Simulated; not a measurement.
# OH2, a composed functional: a self-consistent calculation at fixed positions

Program: an electronic-structure code (development build), plane waves with its own PAW datasets. The system is an isolated atom, molecule or cluster in a periodic box.

## Input

Lengths are in Å, energies in eV and positions fractional. Keys for the starting density, mixing and convergence are left out.

```yaml
crystal:
  lattice:
    - [9.761698, 0.0, 0.0]
    - [0.0, 10.801929, 0.0]
    - [0.0, 0.0, 10.014861]
  atoms:
    - { symbol: O, position: [0.522519477, 0.51163764, 0.534589593] }
    - { symbol: H, position: [0.488038604, 0.568501095, 0.465410407] }
    - { symbol: H, position: [0.477480523, 0.431498905, 0.515727391] }
kpoints:
  mp_grid: { grid: [1, 1, 1], shift: [0.0, 0.0, 0.0] }
magnetization:
  spin_polarized: false
scf:
  occupations: { method: gaussian, width: 0.048 }
  lower_state_search: "off"
hamiltonian:
  pseudopotentials: { kind: paw }
  xc: { exchange: r2scan, correlation: pbe }
basis:
  ecutwfc: 500
```

## Result

- Free energy: -600.5220 eV per cell, -200.1740 eV per atom (its zero depends on the PAW datasets)
- Energy extrapolated to zero smearing: -600.5220 eV per cell
- Valence electrons: 8
- k-points at the start of the run: 1
- Spin: not polarised

Electrons near each atom are the smooth valence density's integral over a sphere (radii in Å: O 0.95, H 0.66). The spheres may overlap, only waves up to 11 Å⁻¹ are summed, and the values aren't ionic charges.

| Atom | Electrons |
|---|---|
| O 1 | 5.96 |
| H 2 | 1.01 |
| H 3 | 1.00 |

Long-wave Fourier components of the smooth valence density, as its integral over the cell times exp(-iG·r), in electrons:

| h k l | d, Å | Re | Im |
|---|---|---|---|
| 0 1 0 | 10.802 | -7.65 | 0.47 |
| 0 0 1 | 10.015 | -7.55 | 1.30 |
| 1 0 0 | 9.762 | -7.62 | 0.76 |
| 0 1 1 | 7.344 | 7.18 | -1.70 |
| 0 1 -1 | 7.344 | 7.25 | 0.83 |
| 1 1 0 | 7.242 | 7.22 | -1.20 |
| 1 -1 0 | 7.242 | 7.36 | -0.29 |
| 1 0 1 | 6.990 | 7.03 | -1.96 |
| 1 0 -1 | 6.990 | 7.36 | 0.53 |
| 1 1 1 | 5.869 | -6.62 | 2.31 |
| 1 1 -1 | 5.869 | -7.02 | -0.07 |
| 1 -1 1 | 5.869 | -6.82 | 1.51 |
| 1 -1 -1 | 5.869 | -7.07 | -0.94 |
| 0 2 0 | 5.401 | 6.69 | -0.86 |

This state isn't known to be the ground state.
